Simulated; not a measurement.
# Si2Cu2Er2, r2SCAN: a self-consistent calculation at fixed positions

Program: an electronic-structure code (development build), plane waves with its own PAW datasets. The cell is strained, with displaced atoms. It was generated, and needn't be a real material.

## Input

Lengths are in Å, energies in eV and positions fractional. Keys for the starting density, mixing and convergence are left out.

```yaml
crystal:
  lattice:
    - [3.965289, 0.031471, -0.018287]
    - [-1.95539, 3.458349, 0.004241]
    - [-0.032326, -0.010007, 7.013235]
  atoms:
    - { symbol: Si, position: [0.314854, 0.687775, 0.766467] }
    - { symbol: Si, position: [0.676746, 0.37597, 0.265481] }
    - { symbol: Cu, position: [0.33162, 0.694848, 0.238588] }
    - { symbol: Cu, position: [0.670142, 0.33365, 0.725161] }
    - { symbol: Er, position: [0.009907, 0.980639, 0.986614] }
    - { symbol: Er, position: [0.000653, 0.988289, 0.500719] }
kpoints:
  mp_grid: { grid: [5, 5, 3], shift: [0.5, 0.0, 0.0] }
magnetization:
  spin_polarized: false
scf:
  occupations: { method: gaussian, width: 0.1006 }
  lower_state_search: standard
hamiltonian:
  pseudopotentials: { kind: paw }
  xc: r2scan
basis:
  ecutwfc: 500
```

## Result

- Free energy: -38736.1994 eV per cell, -6456.0332 eV per atom (its zero depends on the PAW datasets)
- Energy extrapolated to zero smearing: -38736.0879 eV per cell
- Valence electrons: 90
- k-points at the start of the run: 38
- Spin: not polarised

Electrons near each atom are the smooth valence density's integral over a sphere (radii in Å: Si 1.40, Cu 1.40, Er 1.40). The spheres may overlap, only waves up to 11 Å⁻¹ are summed, and the values aren't ionic charges.

| Atom | Electrons |
|---|---|
| Si 1 | 3.83 |
| Si 2 | 3.73 |
| Cu 3 | 19.03 |
| Cu 4 | 19.07 |
| Er 5 | 20.15 |
| Er 6 | 20.16 |

Long-wave Fourier components of the smooth valence density, as its integral over the cell times exp(-iG·r), in electrons:

| h k l | d, Å | Re | Im |
|---|---|---|---|
| 0 0 1 | 7.013 | -1.56 | 1.60 |
| 0 0 2 | 3.506 | -1.74 | -3.76 |
| 0 1 0 | 3.474 | 16.8 | 4.69 |
| 1 0 0 | 3.467 | 15.3 | -1.02 |
| 1 -1 0 | 3.420 | 11.5 | -6.04 |
| 1 0 -1 | 3.120 | 23.9 | -5.68 |
| 0 1 -1 | 3.116 | -23.7 | 4.53 |
| 0 1 1 | 3.109 | 25.1 | 3.35 |
| 1 0 1 | 3.096 | -22.8 | -2.48 |
| 1 -1 -1 | 3.082 | -21.7 | -1.42 |
| 1 -1 1 | 3.066 | 22.0 | 4.32 |
| 1 0 -2 | 2.477 | 35.8 | -5.19 |
| 0 1 -2 | 2.471 | 38.1 | -3.64 |
| 0 1 2 | 2.464 | 34.0 | 5.36 |

This state isn't known to be the ground state.
